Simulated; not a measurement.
# Mg2Cl4O4H8Zr6Bi6, r2SCAN: a self-consistent calculation at fixed positions

Program: an electronic-structure code (development build), plane waves with its own PAW datasets. The cell is a stack of two films. It was generated, and needn't be a real material.

## Input

Lengths are in Å, energies in eV and positions fractional. Keys for the starting density, mixing and convergence are left out.

```yaml
crystal:
  lattice:
    - [5.631453, 0.091527, -0.030066]
    - [0.761079, -3.615385, -0.027263]
    - [-0.136725, 0.163205, 26.04026]
  atoms:
    - { symbol: Mg, position: [0.051755, 0.694175, 0.071171] }
    - { symbol: Mg, position: [0.886853, 0.900298, 0.282043] }
    - { symbol: Cl, position: [0.246284, 0.196591, 0.118258] }
    - { symbol: Cl, position: [0.095285, 0.378591, 0.338013] }
    - { symbol: Cl, position: [0.841494, 0.211168, 0.016377] }
    - { symbol: Cl, position: [0.687252, 0.415398, 0.233103] }
    - { symbol: O, position: [0.319494, 0.673096, 0.01714] }
    - { symbol: O, position: [0.156066, 0.861806, 0.232254] }
    - { symbol: O, position: [0.776594, 0.75951, 0.117791] }
    - { symbol: O, position: [0.63079, 0.91476, 0.332431] }
    - { symbol: H, position: [0.495297, 0.637879, 0.026205] }
    - { symbol: H, position: [0.338753, 0.814004, 0.240547] }
    - { symbol: H, position: [0.156845, 0.850747, 0.195213] }
    - { symbol: H, position: [0.002729, 0.978383, 0.411074] }
    - { symbol: H, position: [0.610195, 0.785654, 0.111043] }
    - { symbol: H, position: [0.440582, 0.963399, 0.325735] }
    - { symbol: H, position: [0.780947, 0.769788, 0.15521] }
    - { symbol: H, position: [0.628428, 0.927583, 0.37295] }
    - { symbol: Zr, position: [0.863721, 0.141754, 0.471076] }
    - { symbol: Zr, position: [0.150258, 0.991601, 0.749868] }
    - { symbol: Zr, position: [0.164933, 0.950363, 0.591385] }
    - { symbol: Zr, position: [0.876033, 0.120908, 0.869216] }
    - { symbol: Zr, position: [0.223785, 0.445802, 0.945892] }
    - { symbol: Zr, position: [0.77987, 0.668905, 0.671116] }
    - { symbol: Bi, position: [0.664018, 0.725791, 0.947849] }
    - { symbol: Bi, position: [0.378851, 0.371308, 0.673037] }
    - { symbol: Bi, position: [0.732439, 0.698987, 0.781328] }
    - { symbol: Bi, position: [0.29762, 0.396633, 0.507546] }
    - { symbol: Bi, position: [0.295065, 0.3961, 0.836887] }
    - { symbol: Bi, position: [0.726019, 0.67967, 0.557714] }
kpoints:
  mp_grid: { grid: [3, 5, 1], shift: [0.5, 0.5, 0.0] }
magnetization:
  spin_polarized: false
scf:
  occupations: { method: cold, width: 0.0181 }
  lower_state_search: "off"
hamiltonian:
  pseudopotentials: { kind: paw }
  xc: r2scan
basis:
  ecutwfc: 500
```

## Result

- Free energy: -110238.2587 eV per cell, -3674.6086 eV per atom (its zero depends on the PAW datasets)
- Energy extrapolated to zero smearing: -110238.2583 eV per cell
- Valence electrons: 242
- k-points at the start of the run: 8
- Spin: not polarised

Electrons near each atom are the smooth valence density's integral over a sphere (radii in Å: Mg 1.40, Cl 1.28, O 0.95, H 0.66, Zr 1.40, Bi 1.40). The spheres may overlap, only waves up to 11 Å⁻¹ are summed, and the values aren't ionic charges.

| Atom | Electrons |
|---|---|
| Mg 1 | 9.38 |
| Mg 2 | 9.35 |
| Cl 3 | 6.30 |
| Cl 4 | 6.25 |
| Cl 5 | 6.37 |
| Cl 6 | 6.29 |
| O 7 | 5.89 |
| O 8 | 6.01 |
| O 9 | 6.09 |
| O 10 | 5.90 |
| H 11 | 0.98 |
| H 12 | 0.89 |
| H 13 | 1.05 |
| H 14 | 0.70 |
| H 15 | 1.12 |
| H 16 | 0.82 |
| H 17 | 1.01 |
| H 18 | 0.84 |
| Zr 19 | 9.97 |
| Zr 20 | 10.01 |
| Zr 21 | 9.99 |
| Zr 22 | 10.04 |
| Zr 23 | 10.00 |
| Zr 24 | 10.01 |
| Bi 25 | 13.12 |
| Bi 26 | 13.18 |
| Bi 27 | 13.08 |
| Bi 28 | 13.04 |
| Bi 29 | 13.09 |
| Bi 30 | 13.06 |

Long-wave Fourier components of the smooth valence density, as its integral over the cell times exp(-iG·r), in electrons:

| h k l | d, Å | Re | Im |
|---|---|---|---|
| 0 0 1 | 26.038 | 5.83 | 36.7 |
| 0 0 2 | 13.019 | 5.20 | -3.85 |
| 0 0 3 | 8.679 | 0.57 | 17.6 |
| 0 0 4 | 6.509 | 19.6 | -20.0 |
| 1 0 0 | 5.529 | 18.5 | 4.68 |
| 1 0 -1 | 5.417 | -4.73 | 9.88 |
| 1 0 1 | 5.400 | 9.46 | -14.5 |
| 0 0 5 | 5.207 | -21.6 | 1.89 |
| 1 0 -2 | 5.104 | 6.73 | -5.98 |
| 1 0 2 | 5.075 | -9.39 | -3.31 |
| 1 0 -3 | 4.680 | -0.29 | 9.91 |
| 1 0 3 | 4.647 | -11.7 | -3.73 |
| 0 0 6 | 4.340 | 8.63 | 11.0 |
| 1 0 -4 | 4.231 | 0.44 | 17.8 |

This state isn't known to be the ground state.
